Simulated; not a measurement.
# Gd2O2Cl2, PBE +U: a self-consistent calculation at fixed positions

Program: an electronic-structure code (development build), plane waves with its own PAW datasets. The cell is a known structure type with other elements put in, at an estimated volume. It was generated, and needn't be a real material.

## Input

Lengths are in Å, energies in eV and positions fractional. Keys for the starting density, mixing and convergence are left out.

```yaml
crystal:
  lattice:
    - [3.971391, 0.0, 0.0]
    - [0.0, 3.971391, 0.0]
    - [0.0, 0.0, 6.712596]
  atoms:
    - { symbol: Gd, position: [0.0, 0.5, 0.18], spin: 7.0 }
    - { symbol: Gd, position: [0.5, 0.0, 0.82], spin: -7.0 }
    - { symbol: O, position: [0.0, 0.0, 0.0] }
    - { symbol: O, position: [0.5, 0.5, 0.0] }
    - { symbol: Cl, position: [0.0, 0.5, 0.64] }
    - { symbol: Cl, position: [0.5, 0.0, 0.36] }
kpoints:
  mp_grid: { grid: [5, 5, 3], shift: [0.0, 0.0, 0.0] }
magnetization:
  spin_polarized: true
scf:
  occupations: { method: methfessel_paxton, width: 0.0725 }
hamiltonian:
  pseudopotentials: { kind: paw }
  xc: pbe
  hubbard:
    sites: [{ species: Gd, l: f, u_eff: 2.54 }]
    projectors: all-electron-ortho-atomic
basis:
  ecutwfc: 420
```

## Result

- Free energy: -21971.2301 eV per cell, -3661.8717 eV per atom (its zero depends on the PAW datasets)
- Energy extrapolated to zero smearing: -21971.2301 eV per cell
- Valence electrons: 62
- k-points at the start of the run: 12
- Spin: collinear
- Total spin moment of the cell: about 0.0 μB

Electrons near each atom are the smooth valence density's integral over a sphere (radii in Å: Gd 1.40, O 0.95, Cl 1.28). The spheres may overlap, only waves up to 11 Å⁻¹ are summed, and the values aren't ionic charges. The spin moments are the program's own, from other spheres that don't overlap.

| Atom | Electrons | Spin moment, μB |
|---|---|---|
| Gd 1 | 15.69 | 6.84 |
| Gd 2 | 15.69 | -6.84 |
| O 3 | 5.72 | 0.00 |
| O 4 | 5.72 | 0.00 |
| Cl 5 | 6.26 | 0.00 |
| Cl 6 | 6.26 | 0.00 |

Long-wave Fourier components of the smooth valence density, as its integral over the cell times exp(-iG·r), in electrons:

| h k l | d, Å | Re | Im |
|---|---|---|---|
| 0 0 1 | 6.713 | 17.1 | 0.00 |
| 0 1 1 | 3.418 | 0.00 | 14.4 |
| 0 1 -1 | 3.418 | 0.00 | -14.4 |
| 1 0 1 | 3.418 | 0.00 | -14.4 |
| 1 0 -1 | 3.418 | 0.00 | 14.4 |
| 0 0 2 | 3.356 | -6.17 | 0.00 |
| 1 1 0 | 2.808 | -17.3 | 0.00 |
| 1 -1 0 | 2.808 | -17.3 | 0.00 |
| 1 1 1 | 2.591 | 4.04 | 0.00 |
| 1 1 -1 | 2.591 | 4.04 | 0.00 |
| 1 -1 1 | 2.591 | 4.04 | 0.00 |
| 1 -1 -1 | 2.591 | 4.04 | 0.00 |
| 0 1 2 | 2.563 | 0.00 | 19.2 |
| 0 1 -2 | 2.563 | 0.00 | -19.2 |

This state isn't known to be the ground state.
